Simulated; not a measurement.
# Nb3S6, r2SCAN: a self-consistent calculation at fixed positions

Program: an electronic-structure code (development build), plane waves with its own PAW datasets. The system is an isolated atom, molecule or cluster in a periodic box.

## Input

Lengths are in Å, energies in eV and positions fractional. Keys for the starting density, mixing and convergence are left out.

```yaml
crystal:
  lattice:
    - [13.929195, 0.0, 0.0]
    - [0.0, 13.491438, 0.0]
    - [0.0, 0.0, 13.286395]
  atoms:
    - { symbol: Nb, position: [0.474959623, 0.48845912, 0.488808478] }
    - { symbol: S, position: [0.626132882, 0.510327985, 0.39931318] }
    - { symbol: S, position: [0.544730622, 0.328306963, 0.531687514] }
    - { symbol: S, position: [0.435476485, 0.473838924, 0.666626413] }
    - { symbol: S, position: [0.523079743, 0.66096322, 0.534938094] }
    - { symbol: S, position: [0.31798916, 0.556876024, 0.469352185] }
    - { symbol: S, position: [0.425848536, 0.40979122, 0.333373587] }
    - { symbol: Nb, position: [0.565990709, 0.671693037, 0.35291525] }
    - { symbol: Nb, position: [0.68201084, 0.589305157, 0.550596702] }
kpoints:
  mp_grid: { grid: [1, 1, 1], shift: [0.0, 0.0, 0.0] }
magnetization:
  spin_polarized: false
scf:
  occupations: { method: fermi_dirac }
  lower_state_search: "off"
hamiltonian:
  pseudopotentials: { kind: paw }
  xc: r2scan
basis:
  ecutwfc: 500
```

## Result

- Free energy: -19117.7828 eV per cell, -2124.1981 eV per atom (its zero depends on the PAW datasets)
- Energy extrapolated to zero smearing: -19117.6216 eV per cell
- Valence electrons: 75
- k-points at the start of the run: 1
- Spin: not polarised

Electrons near each atom are the smooth valence density's integral over a sphere (radii in Å: Nb 1.40, S 1.32). The spheres may overlap, only waves up to 11 Å⁻¹ are summed, and the values aren't ionic charges.

| Atom | Electrons |
|---|---|
| Nb 1 | 11.44 |
| S 2 | 5.48 |
| S 3 | 5.06 |
| S 4 | 5.06 |
| S 5 | 5.39 |
| S 6 | 5.09 |
| S 7 | 5.07 |
| Nb 8 | 11.13 |
| Nb 9 | 11.17 |

Long-wave Fourier components of the smooth valence density, as its integral over the cell times exp(-iG·r), in electrons:

| h k l | d, Å | Re | Im |
|---|---|---|---|
| 1 0 0 | 13.929 | -57.3 | 10.3 |
| 0 1 0 | 13.491 | -56.4 | 14.3 |
| 0 0 1 | 13.286 | -59.2 | -8.95 |
| 1 1 0 | 9.691 | 32.6 | -13.9 |
| 1 -1 0 | 9.691 | 51.7 | 3.24 |
| 1 0 1 | 9.614 | 45.4 | -1.29 |
| 1 0 -1 | 9.614 | 43.3 | -17.4 |
| 0 1 1 | 9.467 | 49.9 | -6.69 |
| 0 1 -1 | 9.467 | 40.0 | -16.3 |
| 1 1 1 | 7.830 | -31.5 | 9.83 |
| 1 1 -1 | 7.830 | -21.1 | 13.6 |
| 1 -1 1 | 7.830 | -34.6 | -7.64 |
| 1 -1 -1 | 7.830 | -44.2 | 5.66 |
| 2 0 0 | 6.965 | 23.4 | -10.8 |

This state isn't known to be the ground state.
